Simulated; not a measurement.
# Al2Y2P2, a composed functional: a self-consistent calculation at fixed positions

Program: an electronic-structure code (development build), plane waves with its own PAW datasets. The cell is a known structure type with other elements put in, then strained and with its atoms displaced. It was generated, and needn't be a real material.

## Input

Lengths are in Å, energies in eV and positions fractional. Keys for the starting density, mixing and convergence are left out.

```yaml
crystal:
  lattice:
    - [4.140694, -0.009207, 9.4e-05]
    - [-0.009207, 4.152771, -0.013444]
    - [0.000154, -0.021939, 6.765333]
  atoms:
    - { symbol: Al, position: [0.975489, 0.025871, 0.997379] }
    - { symbol: Al, position: [0.502054, 0.493539, 0.992712] }
    - { symbol: "Y", position: [0.491494, 0.982499, 0.763488] }
    - { symbol: "Y", position: [0.002224, 0.503833, 0.245851] }
    - { symbol: P, position: [0.50447, 0.001713, 0.242499] }
    - { symbol: P, position: [0.01609, 0.509741, 0.757072] }
kpoints:
  mp_grid: { grid: [4, 4, 3], shift: [0.5, 0.5, 0.5] }
magnetization:
  spin_polarized: false
scf:
  occupations: { method: fermi_dirac }
  lower_state_search: "off"
hamiltonian:
  pseudopotentials: { kind: paw }
  xc: { exchange: r2scan, correlation: pbe }
basis:
  ecutwfc: 500
```

## Result

- Free energy: -10316.3713 eV per cell, -1719.3952 eV per atom (its zero depends on the PAW datasets)
- Energy extrapolated to zero smearing: -10316.3077 eV per cell
- Valence electrons: 38
- k-points at the start of the run: 24
- Spin: not polarised

Electrons near each atom are the smooth valence density's integral over a sphere (radii in Å: Al 1.40, Y 1.40, P 1.39). The spheres may overlap, only waves up to 11 Å⁻¹ are summed, and the values aren't ionic charges.

| Atom | Electrons |
|---|---|
| Al 1 | 2.65 |
| Al 2 | 2.64 |
| Y 3 | 9.26 |
| Y 4 | 9.15 |
| P 5 | 4.58 |
| P 6 | 4.61 |

Long-wave Fourier components of the smooth valence density, as its integral over the cell times exp(-iG·r), in electrons:

| h k l | d, Å | Re | Im |
|---|---|---|---|
| 0 0 1 | 6.765 | 5.88 | 0.12 |
| 0 1 0 | 4.153 | -0.02 | 0.84 |
| 1 0 0 | 4.141 | -0.06 | -0.48 |
| 0 1 -1 | 3.549 | 1.11 | -7.75 |
| 1 0 1 | 3.532 | 0.19 | -7.50 |
| 1 0 -1 | 3.532 | -0.97 | 7.82 |
| 0 1 1 | 3.529 | -0.36 | 7.38 |
| 0 0 2 | 3.383 | -14.9 | 0.83 |
| 1 -1 0 | 2.939 | -12.6 | 0.48 |
| 1 1 0 | 2.926 | -12.3 | -0.31 |
| 1 -1 1 | 2.700 | -0.53 | 0.18 |
| 1 -1 -1 | 2.691 | 0.14 | 0.12 |
| 1 1 -1 | 2.690 | -0.93 | -0.16 |
| 1 1 1 | 2.681 | 0.58 | 0.06 |

This state isn't known to be the ground state.
